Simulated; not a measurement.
# F11Hf2AuNaIr, a composed functional: a self-consistent calculation at fixed positions

Program: an electronic-structure code (development build), plane waves with its own PAW datasets. The cell is a crystal's, with a point defect. It was generated, and needn't be a real material.

## Input

Lengths are in Å, energies in eV and positions fractional. Keys for the starting density, mixing and convergence are left out.

```yaml
crystal:
  lattice:
    - [4.599381, 3.281757, -0.049351]
    - [4.662385, -3.366629, 0.040984]
    - [3.468352, 0.061125, -7.207944]
  atoms:
    - { symbol: F, position: [0.266991, 0.291574, 0.876862] }
    - { symbol: F, position: [0.726062, 0.752332, 0.109145] }
    - { symbol: Hf, position: [0.514256, 0.508543, 0.768701] }
    - { symbol: Hf, position: [0.489517, 0.512298, 0.225657] }
    - { symbol: Au, position: [0.992409, 0.01226, 0.503138] }
    - { symbol: F, position: [0.513832, 0.498301, 0.488307] }
    - { symbol: F, position: [0.231647, 0.805949, 0.687073] }
    - { symbol: F, position: [0.201479, 0.772798, 0.303419] }
    - { symbol: F, position: [0.758651, 0.212746, 0.321477] }
    - { symbol: F, position: [0.803762, 0.249974, 0.688494] }
    - { symbol: F, position: [0.345997, 0.693202, 0.986841] }
    - { symbol: F, position: [0.682535, 0.338054, 0.991569] }
    - { symbol: Na, position: [0.029235, 0.015954, 0.986688] }
    - { symbol: F, position: [0.248285, 0.266724, 0.347224] }
    - { symbol: F, position: [0.753976, 0.740455, 0.660459] }
    - { symbol: Ir, position: [0.299224, 0.178113, 0.115288] }
kpoints:
  mp_grid: { grid: [4, 4, 3], shift: [0.5, 0.5, 0.5] }
magnetization:
  spin_polarized: false
scf:
  occupations: { method: cold, width: 0.0576 }
  lower_state_search: "off"
hamiltonian:
  pseudopotentials: { kind: paw }
  xc: { exchange: r2scan, correlation: pbesol }
basis:
  ecutwfc: 500
```

## Result

- Free energy: -67051.9209 eV per cell, -4190.7451 eV per atom (its zero depends on the PAW datasets)
- Energy extrapolated to zero smearing: -67051.9199 eV per cell
- Valence electrons: 174
- k-points at the start of the run: 24
- Spin: not polarised

Electrons near each atom are the smooth valence density's integral over a sphere (radii in Å: F 0.96, Hf 1.40, Au 1.40, Na 1.40, Ir 1.40). The spheres may overlap, only waves up to 11 Å⁻¹ are summed, and the values aren't ionic charges.

| Atom | Electrons |
|---|---|
| F 1 | 6.95 |
| F 2 | 6.78 |
| Hf 3 | 24.60 |
| Hf 4 | 24.44 |
| Au 5 | 17.97 |
| F 6 | 6.79 |
| F 7 | 6.80 |
| F 8 | 6.85 |
| F 9 | 6.80 |
| F 10 | 6.86 |
| F 11 | 6.83 |
| F 12 | 6.82 |
| Na 13 | 8.50 |
| F 14 | 6.88 |
| F 15 | 6.82 |
| Ir 16 | 16.29 |

Long-wave Fourier components of the smooth valence density, as its integral over the cell times exp(-iG·r), in electrons:

| h k l | d, Å | Re | Im |
|---|---|---|---|
| 0 0 1 | 7.203 | 7.81 | -7.94 |
| 0 1 0 | 5.271 | -24.2 | -11.1 |
| 1 0 0 | 5.127 | -33.4 | -12.2 |
| 1 0 1 | 4.895 | -33.6 | -7.51 |
| 0 1 1 | 4.885 | -20.0 | -10.4 |
| 1 1 1 | 4.572 | -11.9 | 5.23 |
| 1 1 0 | 4.170 | 67.8 | -9.89 |
| 0 1 -1 | 3.817 | -1.05 | -1.70 |
| 1 0 -1 | 3.704 | -5.44 | -14.3 |
| 1 1 2 | 3.611 | -21.3 | 12.0 |
| 0 0 2 | 3.601 | -17.2 | -9.68 |
| 1 0 2 | 3.451 | 49.8 | 3.22 |
| 0 1 2 | 3.403 | 55.3 | -11.2 |
| 1 -1 0 | 3.323 | 64.6 | -4.67 |

This state isn't known to be the ground state.
